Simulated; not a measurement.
# Ni2Sr2O6, r2SCAN +U: a self-consistent calculation at fixed positions

Program: an electronic-structure code (development build), plane waves with its own PAW datasets. The cell is a known structure type with other elements put in, at an estimated volume. It was generated, and needn't be a real material.

## Input

Lengths are in Å, energies in eV and positions fractional. Keys for the starting density, mixing and convergence are left out.

```yaml
crystal:
  lattice:
    - [4.03355799, 4.03355799, 0.0]
    - [4.03355799, -4.03355799, 0.0]
    - [0.0, 0.0, 4.03355799]
  atoms:
    - { symbol: Ni, position: [0.0, 0.0, 0.0], spin: 0.0 }
    - { symbol: Ni, position: [0.5, 0.5, 0.0], spin: -3.0 }
    - { symbol: Sr, position: [0.0, 0.5, 0.5] }
    - { symbol: Sr, position: [0.5, 0.0, 0.5] }
    - { symbol: O, position: [0.25, 0.25, 0.0] }
    - { symbol: O, position: [0.75, 0.75, 0.0] }
    - { symbol: O, position: [0.25, 0.75, 0.0] }
    - { symbol: O, position: [0.75, 0.25, 0.0] }
    - { symbol: O, position: [0.0, 0.0, 0.5] }
    - { symbol: O, position: [0.5, 0.5, 0.5] }
kpoints:
  mp_grid: { grid: [3, 3, 5], shift: [0.0, 0.0, 0.5] }
magnetization:
  spin_polarized: true
scf:
  occupations: { method: fermi_dirac, width: 0.0282 }
hamiltonian:
  pseudopotentials: { kind: paw }
  xc: r2scan
  hubbard:
    projectors: atomic
    sites: [{ species: Ni, l: d, u: 1.85, j: 0.62 }]
basis:
  ecutwfc: 500
```

## Result

- Free energy: -22212.2193 eV per cell, -2221.2219 eV per atom (its zero depends on the PAW datasets)
- Valence electrons: 92
- Spin: collinear
- Total spin moment of the cell: about 0.0 μB

Electrons near each atom are the smooth valence density's integral over a sphere (radii in Å: Ni 1.38, Sr 1.40, O 0.95). The spheres may overlap, only waves up to 11 Å⁻¹ are summed, and the values aren't ionic charges. The spin moments are the program's own, from other spheres that don't overlap.

| Atom | Electrons | Spin moment, μB |
|---|---|---|
| Ni 1 | 17.72 | -1.27 |
| Ni 2 | 17.72 | -1.27 |
| Sr 3 | 7.91 | -0.01 |
| Sr 4 | 7.91 | -0.01 |
| O 5 | 5.56 | 0.43 |
| O 6 | 5.56 | 0.43 |
| O 7 | 5.56 | 0.43 |
| O 8 | 5.56 | 0.43 |
| O 9 | 5.56 | 0.44 |
| O 10 | 5.56 | 0.44 |

Long-wave Fourier components of the smooth valence density, as its integral over the cell times exp(-iG·r), in electrons:

| h k l | d, Å | Re | Im |
|---|---|---|---|
| 0 0 1 | 4.034 | 27.9 | 0.00 |
| 1 1 0 | 4.034 | 27.8 | 0.00 |
| 1 -1 0 | 4.034 | 27.8 | 0.00 |
| 0 2 0 | 2.852 | 26.1 | 0.00 |
| 1 1 1 | 2.852 | 26.1 | 0.00 |
| 1 1 -1 | 2.852 | 26.1 | 0.00 |
| 1 -1 1 | 2.852 | 26.1 | 0.00 |
| 1 -1 -1 | 2.852 | 26.1 | 0.00 |
| 2 0 0 | 2.852 | 26.1 | 0.00 |
| 0 2 1 | 2.329 | -4.70 | 0.00 |
| 0 2 -1 | 2.329 | -4.70 | 0.00 |
| 2 0 1 | 2.329 | -4.70 | 0.00 |
| 2 0 -1 | 2.329 | -4.70 | 0.00 |
| 0 0 2 | 2.017 | 43.7 | 0.00 |

This state isn't known to be the ground state.
